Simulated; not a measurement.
# Lu2O6B2, r2SCAN: a self-consistent calculation at fixed positions

Program: an electronic-structure code (development build), plane waves with its own PAW datasets. The cell is strained, with displaced atoms. It was generated, and needn't be a real material.

## Input

Lengths are in Å, energies in eV and positions fractional. Keys for the starting density, mixing and convergence are left out.

```yaml
crystal:
  lattice:
    - [2.484486, 4.311652, -0.015113]
    - [-2.520029, 4.332173, 0.000589]
    - [-2.525445, 1.441675, 5.466309]
  atoms:
    - { symbol: Lu, position: [0.995661, 0.003762, 0.004879] }
    - { symbol: Lu, position: [0.499049, 0.007027, 0.504324] }
    - { symbol: O, position: [0.983019, 0.772482, 0.740991] }
    - { symbol: O, position: [0.258947, 0.220049, 0.756151] }
    - { symbol: O, position: [0.532979, 0.498377, 0.747691] }
    - { symbol: O, position: [0.035514, 0.224391, 0.249554] }
    - { symbol: O, position: [0.743903, 0.781445, 0.255157] }
    - { symbol: O, position: [0.475938, 0.503883, 0.240246] }
    - { symbol: B, position: [0.239129, 0.497157, 0.75941] }
    - { symbol: B, position: [0.731408, 0.513679, 0.231811] }
kpoints:
  mp_grid: { grid: [4, 5, 4], shift: [0.5, 0.5, 0.5] }
magnetization:
  spin_polarized: false
scf:
  occupations: { method: gaussian, width: 0.0317 }
  lower_state_search: "off"
hamiltonian:
  pseudopotentials: { kind: paw }
  xc: r2scan
basis:
  ecutwfc: 500
```

## Result

- Free energy: -33228.9295 eV per cell, -3322.8930 eV per atom (its zero depends on the PAW datasets)
- Energy extrapolated to zero smearing: -33228.9295 eV per cell
- Valence electrons: 92
- k-points at the start of the run: 40
- Spin: not polarised

Electrons near each atom are the smooth valence density's integral over a sphere (radii in Å: Lu 1.40, O 0.95, B 1.15). The spheres may overlap, only waves up to 11 Å⁻¹ are summed, and the values aren't ionic charges.

| Atom | Electrons |
|---|---|
| Lu 1 | 22.85 |
| Lu 2 | 22.87 |
| O 3 | 6.00 |
| O 4 | 5.95 |
| O 5 | 5.86 |
| O 6 | 5.87 |
| O 7 | 5.87 |
| O 8 | 6.00 |
| B 9 | 5.50 |
| B 10 | 5.18 |

Long-wave Fourier components of the smooth valence density, as the integral over the cell of the density times exp(-iG·r), in electrons:

| h k l | d, Å | Re | Im |
|---|---|---|---|
| 0 0 1 | 5.461 | 0.34 | -0.05 |
| 0 1 1 | 4.205 | -0.25 | -0.56 |
| 1 1 0 | 4.182 | -0.26 | 0.59 |
| 1 0 0 | 4.166 | -0.58 | 0.11 |
| 0 1 0 | 3.833 | 28.7 | -1.13 |
| 1 0 -1 | 3.829 | 28.2 | 1.05 |
| 1 1 1 | 3.817 | 28.5 | -1.89 |
| 0 1 2 | 2.986 | 42.9 | -2.42 |
| 1 1 -1 | 2.978 | 42.9 | -0.15 |
| 1 0 1 | 2.960 | 41.7 | -0.52 |
| 0 0 2 | 2.730 | 4.80 | -2.55 |
| 1 0 -2 | 2.619 | 0.06 | 0.59 |
| 0 1 -1 | 2.612 | -0.52 | -0.01 |
| 1 1 2 | 2.607 | 0.45 | -0.52 |

This state isn't known to be the ground state.
